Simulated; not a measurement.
# Rh4Zr4Ge4, PBE: a self-consistent calculation at fixed positions

Program: an electronic-structure code (development build), plane waves with its own PAW datasets. The cell is a known structure type with other elements put in, at an estimated volume. It was generated, and needn't be a real material.

## Input

Lengths are in Å, energies in eV and positions fractional. Keys for the starting density, mixing and convergence are left out.

```yaml
crystal:
  lattice:
    - [6.566936, 0.0, 0.0]
    - [0.0, 3.920771, 0.0]
    - [0.0, 0.0, 7.559852]
  atoms:
    - { symbol: Rh, position: [0.14473, 0.25, 0.06331] }
    - { symbol: Rh, position: [0.35527, 0.75, 0.56331] }
    - { symbol: Rh, position: [0.64473, 0.25, 0.43669] }
    - { symbol: Rh, position: [0.85527, 0.75, 0.93669] }
    - { symbol: Zr, position: [0.02709, 0.25, 0.68275] }
    - { symbol: Zr, position: [0.47291, 0.75, 0.18275] }
    - { symbol: Zr, position: [0.52709, 0.25, 0.81725] }
    - { symbol: Zr, position: [0.97291, 0.75, 0.31725] }
    - { symbol: Ge, position: [0.25502, 0.25, 0.3786] }
    - { symbol: Ge, position: [0.24498, 0.75, 0.8786] }
    - { symbol: Ge, position: [0.75502, 0.25, 0.1214] }
    - { symbol: Ge, position: [0.74498, 0.75, 0.6214] }
kpoints:
  mp_grid: { grid: [3, 5, 3], shift: [0.5, 0.5, 0.5] }
magnetization:
  spin_polarized: false
scf:
  occupations: { method: methfessel_paxton, width: 0.0145 }
  lower_state_search: "off"
hamiltonian:
  pseudopotentials: { kind: paw }
  xc: pbe
basis:
  ecutwfc: 420
```

## Result

- Free energy: -59537.7171 eV per cell, -4961.4764 eV per atom (its zero depends on the PAW datasets)
- Energy extrapolated to zero smearing: -59537.7171 eV per cell
- Valence electrons: 172
- k-points at the start of the run: 12
- Spin: not polarised

Electrons near each atom are the smooth valence density's integral over a sphere (radii in Å: Rh 1.40, Zr 1.40, Ge 1.40). The spheres may overlap, only waves up to 11 Å⁻¹ are summed, and the values aren't ionic charges.

| Atom | Electrons |
|---|---|
| Rh 1 | 16.51 |
| Rh 2 | 16.51 |
| Rh 3 | 16.51 |
| Rh 4 | 16.51 |
| Zr 5 | 10.09 |
| Zr 6 | 10.09 |
| Zr 7 | 10.09 |
| Zr 8 | 10.09 |
| Ge 9 | 13.55 |
| Ge 10 | 13.55 |
| Ge 11 | 13.55 |
| Ge 12 | 13.55 |

Long-wave Fourier components of the smooth valence density, as its integral over the cell times exp(-iG·r), in electrons:

| h k l | d, Å | Re | Im |
|---|---|---|---|
| 1 0 1 | 4.958 | 18.7 | 0.00 |
| 1 0 -1 | 4.958 | 18.7 | 0.00 |
| 0 0 2 | 3.780 | 17.4 | 0.00 |
| 0 1 1 | 3.481 | -22.3 | 0.00 |
| 0 1 -1 | 3.481 | 22.3 | 0.00 |
| 2 0 0 | 3.284 | -27.4 | 0.00 |
| 1 0 2 | 3.276 | 11.4 | 0.00 |
| 1 0 -2 | 3.276 | -11.4 | 0.00 |
| 1 1 1 | 3.075 | -1.77 | 0.00 |
| 1 1 -1 | 3.075 | -1.77 | 0.00 |
| 1 -1 1 | 3.075 | 1.77 | 0.00 |
| 1 -1 -1 | 3.075 | 1.77 | 0.00 |
| 2 0 1 | 3.012 | -7.28 | 0.00 |
| 2 0 -1 | 3.012 | 7.28 | 0.00 |

This state isn't known to be the ground state.
